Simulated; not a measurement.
# Pd2F2, r2SCAN: a self-consistent calculation at fixed positions

Program: an electronic-structure code (development build), plane waves with its own PAW datasets. The cell is a known structure type with other elements put in, at an estimated volume. It was generated, and needn't be a real material.

## Input

Lengths are in Å, energies in eV and positions fractional. Keys for the starting density, mixing and convergence are left out.

```yaml
crystal:
  lattice:
    - [3.162314, 0.0, 0.0]
    - [-1.581157, 2.738645, 0.0]
    - [0.0, 0.0, 5.13534]
  atoms:
    - { symbol: Pd, position: [0.33333, 0.66667, 0.0] }
    - { symbol: Pd, position: [0.66666, 0.33333, 0.5] }
    - { symbol: F, position: [0.33333, 0.66667, 0.3775] }
    - { symbol: F, position: [0.66666, 0.33333, 0.8775] }
kpoints:
  mp_grid: { grid: [7, 7, 4], shift: [0.0, 0.0, 0.0] }
magnetization:
  spin_polarized: false
scf:
  occupations: { method: tetrahedron }
  lower_state_search: "off"
hamiltonian:
  pseudopotentials: { kind: paw }
  xc: r2scan
basis:
  ecutwfc: 500
```

## Result

- Free energy: -15581.5573 eV per cell, -3895.3893 eV per atom (its zero depends on the PAW datasets)
- Valence electrons: 50
- k-points at the start of the run: 24
- Spin: not polarised

Electrons near each atom are the smooth valence density's integral over a sphere (radii in Å: Pd 1.40, F 0.96). The spheres may overlap, only waves up to 11 Å⁻¹ are summed, and the values aren't ionic charges.

| Atom | Electrons |
|---|---|
| Pd 1 | 17.99 |
| Pd 2 | 17.99 |
| F 3 | 6.99 |
| F 4 | 6.99 |

Long-wave Fourier components of the smooth valence density, as its integral over the cell times exp(-iG·r), in electrons:

| h k l | d, Å | Re | Im |
|---|---|---|---|
| 0 1 0 | 2.739 | -15.9 | 0.00 |
| 1 0 0 | 2.739 | -15.9 | 0.00 |
| 1 -1 0 | 2.739 | -15.9 | 0.00 |
| 0 0 2 | 2.568 | 20.7 | 9.74 |
| 1 0 1 | 2.417 | -5.66 | -10.8 |
| 1 0 -1 | 2.417 | 5.66 | -10.8 |
| 1 -1 1 | 2.417 | 5.66 | 10.8 |
| 1 -1 -1 | 2.417 | -5.66 | 10.8 |
| 0 1 1 | 2.417 | 5.66 | 10.8 |
| 0 1 -1 | 2.417 | -5.66 | 10.8 |
| 0 1 2 | 1.873 | -6.87 | -3.73 |
| 0 1 -2 | 1.873 | -6.87 | 3.73 |
| 1 0 2 | 1.873 | -6.87 | -3.73 |
| 1 0 -2 | 1.873 | -6.87 | 3.73 |

This state isn't known to be the ground state.
